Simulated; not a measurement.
# ZnAl2Se4, PBEsol: a self-consistent calculation at fixed positions

Program: an electronic-structure code (development build), plane waves with its own PAW datasets. The cell matches entry 1537366 of the Crystallography Open Database, at 1.041 times its volume per atom.

## Input

Lengths are in Å, energies in eV and positions fractional. Keys for the starting density, mixing and convergence are left out.

```yaml
crystal:
  lattice:
    - [0.0, 5.576692, 0.0]
    - [5.576692, 0.0, 0.0]
    - [2.788346, 2.788346, -5.522983]
  atoms:
    - { symbol: Zn, position: [0.0, 0.0, 0.0] }
    - { symbol: Al, position: [0.75, 0.25, 0.5] }
    - { symbol: Se, position: [0.38, 0.39, 0.74] }
    - { symbol: Se, position: [0.61, 0.12, 0.26] }
    - { symbol: Se, position: [0.88, 0.87, 0.74] }
    - { symbol: Se, position: [0.13, 0.62, 0.26] }
    - { symbol: Al, position: [0.5, 0.5, 0.0] }
kpoints:
  mp_grid: { grid: [4, 4, 3], shift: [0.5, 0.5, 0.5] }
magnetization:
  spin_polarized: false
scf:
  occupations: { method: methfessel_paxton, width: 0.1141 }
  lower_state_search: "off"
hamiltonian:
  pseudopotentials: { kind: paw }
  xc: pbesol
basis:
  ecutwfc: 420
```

## Result

- Free energy: -26032.3503 eV per cell, -3718.9072 eV per atom (its zero depends on the PAW datasets)
- Energy extrapolated to zero smearing: -26032.3503 eV per cell
- Valence electrons: 82
- k-points at the start of the run: 24
- Spin: not polarised

Electrons near each atom are the smooth valence density's integral over a sphere (radii in Å: Zn 1.40, Al 1.40, Se 1.40). The spheres may overlap, only waves up to 11 Å⁻¹ are summed, and the values aren't ionic charges.

| Atom | Electrons |
|---|---|
| Zn 1 | 11.29 |
| Al 2 | 2.21 |
| Se 3 | 15.12 |
| Se 4 | 15.12 |
| Se 5 | 15.12 |
| Se 6 | 15.12 |
| Al 7 | 2.24 |

Long-wave Fourier components of the smooth valence density, as its integral over the cell times exp(-iG·r), in electrons:

| h k l | d, Å | Re | Im |
|---|---|---|---|
| 0 0 1 | 5.523 | 6.98 | 0.00 |
| 0 1 0 | 4.978 | 7.53 | -0.24 |
| 0 1 1 | 4.978 | 7.53 | 0.24 |
| 1 0 0 | 4.978 | 7.53 | 0.24 |
| 1 0 1 | 4.978 | 7.53 | -0.24 |
| 1 1 1 | 3.943 | 9.37 | 0.00 |
| 1 -1 0 | 3.943 | 9.37 | 0.00 |
| 1 1 0 | 3.209 | 9.89 | 45.4 |
| 1 1 2 | 3.209 | 9.89 | -45.4 |
| 1 -1 1 | 3.209 | 9.89 | 45.4 |
| 1 -1 -1 | 3.209 | 9.89 | -45.4 |
| 0 1 2 | 3.073 | 9.12 | -1.23 |
| 0 1 -1 | 3.073 | 9.12 | 1.23 |
| 1 0 2 | 3.073 | 9.12 | 1.23 |

This state isn't known to be the ground state.
